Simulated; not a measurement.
# Ce2Os2Si2, r2SCAN: a self-consistent calculation at fixed positions

Program: an electronic-structure code (development build), plane waves with its own PAW datasets. The cell is a known structure type with other elements put in, at an estimated volume. It was generated, and needn't be a real material.

## Input

Lengths are in Å, energies in eV and positions fractional. Keys for the starting density, mixing and convergence are left out.

```yaml
crystal:
  lattice:
    - [4.455271, 0.0, 0.0]
    - [-2.227635, 3.858379, 0.0]
    - [0.0, 0.0, 7.195918]
  atoms:
    - { symbol: Ce, position: [0.0, 0.0, 0.5] }
    - { symbol: Os, position: [0.6667, 0.3333, 0.2158] }
    - { symbol: Os, position: [0.6666, 0.3333, 0.7842] }
    - { symbol: Ce, position: [0.0, 0.0, 0.0] }
    - { symbol: Si, position: [0.3333, 0.6667, 0.297] }
    - { symbol: Si, position: [0.3334, 0.6667, 0.703] }
kpoints:
  mp_grid: { grid: [5, 5, 3], shift: [0.0, 0.0, 0.0] }
magnetization:
  spin_polarized: false
scf:
  occupations: { method: fermi_dirac }
  lower_state_search: "off"
hamiltonian:
  pseudopotentials: { kind: paw }
  xc: r2scan
basis:
  ecutwfc: 500
```

## Result

- Free energy: -37254.7865 eV per cell, -6209.1311 eV per atom (its zero depends on the PAW datasets)
- Energy extrapolated to zero smearing: -37254.6370 eV per cell
- Valence electrons: 64
- k-points at the start of the run: 24
- Spin: not polarised

Electrons near each atom are the smooth valence density's integral over a sphere (radii in Å: Ce 1.40, Os 1.40, Si 1.40). The spheres may overlap, only waves up to 11 Å⁻¹ are summed, and the values aren't ionic charges.

| Atom | Electrons |
|---|---|
| Ce 1 | 9.38 |
| Os 2 | 14.79 |
| Os 3 | 14.79 |
| Ce 4 | 9.40 |
| Si 5 | 3.40 |
| Si 6 | 3.40 |

Long-wave Fourier components of the smooth valence density, as its integral over the cell times exp(-iG·r), in electrons:

| h k l | d, Å | Re | Im |
|---|---|---|---|
| 0 0 1 | 7.196 | 4.28 | 0.00 |
| 0 1 0 | 3.858 | -0.20 | -16.4 |
| 1 0 0 | 3.858 | -0.20 | 16.4 |
| 1 -1 0 | 3.858 | -0.20 | -16.4 |
| 0 0 2 | 3.598 | -10.4 | 0.00 |
| 0 1 1 | 3.400 | -1.73 | -4.54 |
| 0 1 -1 | 3.400 | -1.73 | -4.54 |
| 1 0 1 | 3.400 | -1.73 | 4.54 |
| 1 0 -1 | 3.400 | -1.74 | 4.55 |
| 1 -1 1 | 3.400 | -1.73 | -4.54 |
| 1 -1 -1 | 3.400 | -1.74 | -4.55 |
| 0 1 2 | 2.631 | 14.6 | 11.4 |
| 0 1 -2 | 2.631 | 14.6 | 11.4 |
| 1 0 2 | 2.631 | 14.6 | -11.4 |

This state isn't known to be the ground state.
